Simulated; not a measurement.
# S, a composed functional: a self-consistent calculation at fixed positions

Program: an electronic-structure code (development build), plane waves with its own PAW datasets. The system is an isolated atom, molecule or cluster in a periodic box.

## Input

Lengths are in Å, energies in eV and positions fractional. Keys for the starting density, mixing and convergence are left out.

```yaml
crystal:
  lattice:
    - [7.894598, 0.0, 0.0]
    - [0.0, 7.894598, 0.0]
    - [0.0, 0.0, 7.894598]
  atoms:
    - { symbol: S, position: [0.5, 0.5, 0.5], spin: 2.0 }
kpoints:
  mp_grid: { grid: [1, 1, 1], shift: [0.0, 0.0, 0.0] }
magnetization:
  spin_polarized: true
scf:
  occupations: { method: fermi_dirac }
hamiltonian:
  pseudopotentials: { kind: paw }
  xc: { exchange: { slater: 0.55, pbe: 0.45 }, correlation: pbesol }
basis:
  ecutwfc: 420
```

## Result

- Free energy: -873.9100 eV per cell, -873.9100 eV per atom (its zero depends on the PAW datasets)
- Energy extrapolated to zero smearing: -873.8145 eV per cell
- Valence electrons: 6
- k-points at the start of the run: 1
- Spin: collinear
- Total spin moment of the cell: about 2.0 μB

Electrons near each atom are the smooth valence density's integral over a sphere (radii in Å: S 1.32). The spheres may overlap, only waves up to 11 Å⁻¹ are summed, and the values aren't ionic charges. The spin moments are the program's own, from other spheres that don't overlap.

| Atom | Electrons | Spin moment, μB |
|---|---|---|
| S 1 | 4.70 | 2.00 |

Long-wave Fourier components of the smooth valence density, as its integral over the cell times exp(-iG·r), in electrons:

| h k l | d, Å | Re | Im |
|---|---|---|---|
| 0 0 1 | 7.895 | -5.26 | 0.00 |
| 0 1 0 | 7.895 | -5.26 | 0.00 |
| 1 0 0 | 7.895 | -5.26 | 0.00 |
| 0 1 1 | 5.582 | 4.62 | 0.00 |
| 0 1 -1 | 5.582 | 4.62 | 0.00 |
| 1 0 1 | 5.582 | 4.62 | 0.00 |
| 1 0 -1 | 5.582 | 4.62 | 0.00 |
| 1 1 0 | 5.582 | 4.62 | 0.00 |
| 1 -1 0 | 5.582 | 4.62 | 0.00 |
| 1 1 1 | 4.558 | -4.06 | 0.00 |
| 1 1 -1 | 4.558 | -4.06 | 0.00 |
| 1 -1 1 | 4.558 | -4.06 | 0.00 |
| 1 -1 -1 | 4.558 | -4.06 | 0.00 |
| 0 0 2 | 3.947 | 3.58 | 0.00 |

This state isn't known to be the ground state.
